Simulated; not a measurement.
# Pd8Si8Th4, r2SCAN: a self-consistent calculation at fixed positions

Program: an electronic-structure code (development build), plane waves with its own PAW datasets. The cell is strained, with displaced atoms. It was generated, and needn't be a real material.

## Input

Lengths are in Å, energies in eV and positions fractional. Keys for the starting density, mixing and convergence are left out.

```yaml
crystal:
  lattice:
    - [-1.973596, 2.09519, 5.051694]
    - [6.264357, 2.09953, 5.194874]
    - [1.977936, 6.273418, -5.044732]
  atoms:
    - { symbol: Pd, position: [0.032344, 0.134384, 0.64711] }
    - { symbol: Pd, position: [0.498536, 0.634622, 0.627433] }
    - { symbol: Pd, position: [0.520777, 0.139833, 0.131496] }
    - { symbol: Pd, position: [0.019782, 0.620353, 0.163359] }
    - { symbol: Pd, position: [0.962891, 0.391891, 0.849939] }
    - { symbol: Pd, position: [0.503019, 0.863406, 0.898505] }
    - { symbol: Pd, position: [0.522501, 0.382486, 0.372108] }
    - { symbol: Pd, position: [0.026394, 0.85591, 0.372583] }
    - { symbol: Si, position: [0.882892, 0.21794, 0.322523] }
    - { symbol: Si, position: [0.37036, 0.689392, 0.288371] }
    - { symbol: Si, position: [0.395717, 0.168201, 0.831468] }
    - { symbol: Si, position: [0.862109, 0.680802, 0.810351] }
    - { symbol: Si, position: [0.11756, 0.332671, 0.203577] }
    - { symbol: Si, position: [0.681711, 0.810206, 0.192686] }
    - { symbol: Si, position: [0.647121, 0.328392, 0.711742] }
    - { symbol: Si, position: [0.121284, 0.809591, 0.663995] }
    - { symbol: Th, position: [0.996322, 0.015348, 0.01575] }
    - { symbol: Th, position: [0.482605, 0.52582, 0.004247] }
    - { symbol: Th, position: [0.513834, 0.977599, 0.467841] }
    - { symbol: Th, position: [0.996495, 0.520016, 0.508229] }
kpoints:
  mp_grid: { grid: [4, 3, 3], shift: [0.5, 0.0, 0.5] }
magnetization:
  spin_polarized: false
scf:
  occupations: { method: fermi_dirac }
  lower_state_search: "off"
hamiltonian:
  pseudopotentials: { kind: paw }
  xc: r2scan
basis:
  ecutwfc: 500
```

## Result

- Free energy: -113990.4085 eV per cell, -5699.5204 eV per atom (its zero depends on the PAW datasets)
- Energy extrapolated to zero smearing: -113990.2552 eV per cell
- Valence electrons: 224
- k-points at the start of the run: 18
- Spin: not polarised

Electrons near each atom are the smooth valence density's integral over a sphere (radii in Å: Pd 1.40, Si 1.40, Th 1.40). The spheres may overlap, only waves up to 11 Å⁻¹ are summed, and the values aren't ionic charges.

| Atom | Electrons |
|---|---|
| Pd 1 | 17.62 |
| Pd 2 | 17.82 |
| Pd 3 | 17.64 |
| Pd 4 | 18.04 |
| Pd 5 | 17.88 |
| Pd 6 | 17.71 |
| Pd 7 | 17.72 |
| Pd 8 | 17.92 |
| Si 9 | 3.82 |
| Si 10 | 4.04 |
| Si 11 | 3.76 |
| Si 12 | 3.81 |
| Si 13 | 3.74 |
| Si 14 | 4.40 |
| Si 15 | 4.03 |
| Si 16 | 3.84 |
| Th 17 | 8.48 |
| Th 18 | 8.53 |
| Th 19 | 8.50 |
| Th 20 | 8.56 |

Long-wave Fourier components of the smooth valence density, as its integral over the cell times exp(-iG·r), in electrons:

| h k l | d, Å | Re | Im |
|---|---|---|---|
| 0 0 1 | 7.734 | -1.34 | -4.99 |
| 0 1 0 | 7.724 | -6.69 | 6.27 |
| 0 1 1 | 5.872 | 8.24 | -4.50 |
| 1 1 0 | 5.271 | 3.92 | -5.42 |
| 1 0 -1 | 5.148 | -4.44 | 1.15 |
| 0 1 -1 | 5.133 | 0.82 | -1.84 |
| 1 1 -1 | 5.083 | -91.2 | 2.96 |
| 1 0 0 | 5.031 | 0.23 | 1.69 |
| 1 2 0 | 3.893 | -3.94 | -1.47 |
| 1 1 1 | 3.872 | 27.5 | -1.39 |
| 0 0 2 | 3.867 | -1.20 | 1.56 |
| 0 2 0 | 3.862 | 6.04 | -2.61 |
| 1 0 -2 | 3.796 | -10.1 | 2.37 |
| 1 -1 -1 | 3.772 | 16.0 | 0.88 |

This state isn't known to be the ground state.
